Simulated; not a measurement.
# Cl8Pa2, a composed functional: a self-consistent calculation at fixed positions

Program: an electronic-structure code (development build), plane waves with its own PAW datasets. The cell is strained, with displaced atoms. It was generated, and needn't be a real material.

## Input

Lengths are in Å, energies in eV and positions fractional. Keys for the starting density, mixing and convergence are left out.

```yaml
crystal:
  lattice:
    - [-4.227376, 4.196169, 3.781898]
    - [4.166144, -4.203835, 3.721917]
    - [4.226664, 4.203123, -3.790482]
  atoms:
    - { symbol: Cl, position: [0.37288, 0.804348, 0.57651] }
    - { symbol: Cl, position: [0.802366, 0.747234, 0.439628] }
    - { symbol: Cl, position: [0.741907, 0.805448, 0.943837] }
    - { symbol: Cl, position: [0.794704, 0.33951, 0.043069] }
    - { symbol: Cl, position: [0.652756, 0.216303, 0.442011] }
    - { symbol: Cl, position: [0.204368, 0.644663, 0.94175] }
    - { symbol: Cl, position: [0.237929, 0.175881, 0.040231] }
    - { symbol: Cl, position: [0.186879, 0.264382, 0.543526] }
    - { symbol: Pa, position: [0.109222, 0.86501, 0.238158] }
    - { symbol: Pa, position: [0.856958, 0.105971, 0.744147] }
kpoints:
  mp_grid: { grid: [3, 3, 3], shift: [0.0, 0.0, 0.0] }
magnetization:
  spin_polarized: false
scf:
  occupations: { method: fermi_dirac }
  lower_state_search: "off"
hamiltonian:
  pseudopotentials: { kind: paw }
  xc: { exchange: { rpbe: 0.38, b88: 0.62 }, correlation: pbe }
basis:
  ecutwfc: 420
```

## Result

- Free energy: -36058.0435 eV per cell, -3605.8044 eV per atom (its zero depends on the PAW datasets)
- Energy extrapolated to zero smearing: -36057.7569 eV per cell
- Valence electrons: 82
- k-points at the start of the run: 14
- Spin: not polarised

Electrons near each atom are the smooth valence density's integral over a sphere (radii in Å: Cl 1.28, Pa 1.40). The spheres may overlap, only waves up to 11 Å⁻¹ are summed, and the values aren't ionic charges.

| Atom | Electrons |
|---|---|
| Cl 1 | 6.26 |
| Cl 2 | 6.29 |
| Cl 3 | 6.30 |
| Cl 4 | 6.29 |
| Cl 5 | 6.23 |
| Cl 6 | 6.25 |
| Cl 7 | 6.28 |
| Cl 8 | 6.24 |
| Pa 9 | 9.63 |
| Pa 10 | 9.70 |

Long-wave Fourier components of the smooth valence density, as its integral over the cell times exp(-iG·r), in electrons:

| h k l | d, Å | Re | Im |
|---|---|---|---|
| 1 -1 0 | 5.937 | 0.08 | 1.54 |
| 0 0 1 | 5.936 | 0.85 | 1.18 |
| 1 0 -1 | 5.639 | 12.3 | 0.77 |
| 0 1 -1 | 5.601 | -9.60 | -0.05 |
| 1 0 0 | 5.590 | 12.9 | 2.09 |
| 0 1 0 | 5.549 | 13.7 | 0.90 |
| 1 -1 1 | 4.200 | -19.9 | -2.36 |
| 1 -1 -1 | 4.196 | 19.0 | 0.01 |
| 1 1 -1 | 3.752 | 1.11 | -0.06 |
| 1 0 -2 | 3.378 | 2.49 | -0.37 |
| 2 -1 -1 | 3.376 | -2.28 | 0.14 |
| 0 1 -2 | 3.370 | -1.31 | -1.01 |
| 2 -1 0 | 3.366 | 2.50 | -1.32 |
| 1 -2 1 | 3.351 | 0.26 | 0.13 |

This state isn't known to be the ground state.
